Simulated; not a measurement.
# N2Ce, PBE: a self-consistent calculation at fixed positions

Program: an electronic-structure code (development build), plane waves with its own PAW datasets. The cell is a crystal's, with a point defect. It was generated, and needn't be a real material.

## Input

Lengths are in Å, energies in eV and positions fractional. Keys for the starting density, mixing and convergence are left out.

```yaml
crystal:
  lattice:
    - [1.790421, 3.098008, -0.002311]
    - [-1.783859, 3.094219, 0.000727]
    - [-1.791066, 1.028629, 5.913906]
  atoms:
    - { symbol: "N", position: [0.240983, 0.541765, 0.627779] }
    - { symbol: "N", position: [0.648616, 0.497104, 0.305212] }
    - { symbol: Ce, position: [0.560073, 0.976513, 0.492241] }
kpoints:
  mp_grid: { grid: [6, 6, 3], shift: [0.0, 0.0, 0.5] }
magnetization:
  spin_polarized: false
scf:
  occupations: { method: fermi_dirac }
  lower_state_search: "off"
hamiltonian:
  pseudopotentials: { kind: paw }
  xc: pbe
basis:
  ecutwfc: 420
```

## Result

- Free energy: -7342.4207 eV per cell, -2447.4736 eV per atom (its zero depends on the PAW datasets)
- Energy extrapolated to zero smearing: -7342.3336 eV per cell
- Valence electrons: 22
- k-points at the start of the run: 56
- Spin: not polarised

Electrons near each atom are the smooth valence density's integral over a sphere (radii in Å: N 1.02, Ce 1.40). The spheres may overlap, only waves up to 11 Å⁻¹ are summed, and the values aren't ionic charges.

| Atom | Electrons |
|---|---|
| N 1 | 4.79 |
| N 2 | 4.68 |
| Ce 3 | 9.92 |

Long-wave Fourier components of the smooth valence density, as its integral over the cell times exp(-iG·r), in electrons:

| h k l | d, Å | Re | Im |
|---|---|---|---|
| 0 0 1 | 5.913 | -13.8 | -1.46 |
| 1 0 0 | 3.051 | -6.23 | 1.02 |
| 1 1 0 | 3.050 | -1.70 | 1.79 |
| 0 1 1 | 3.047 | -1.77 | -0.69 |
| 0 0 2 | 2.956 | 1.98 | -0.79 |
| 1 0 -1 | 2.927 | -0.39 | -2.45 |
| 1 1 1 | 2.923 | -1.70 | -3.62 |
| 0 1 0 | 2.919 | -2.26 | 1.44 |
| 1 1 -1 | 2.539 | 6.37 | -0.87 |
| 0 1 2 | 2.538 | 6.31 | 1.77 |
| 1 0 1 | 2.538 | 7.81 | 1.86 |
| 1 0 -2 | 2.336 | 2.81 | 0.88 |
| 1 1 2 | 2.332 | 0.03 | 2.32 |
| 0 1 -1 | 2.330 | 0.59 | -1.32 |

This state isn't known to be the ground state.
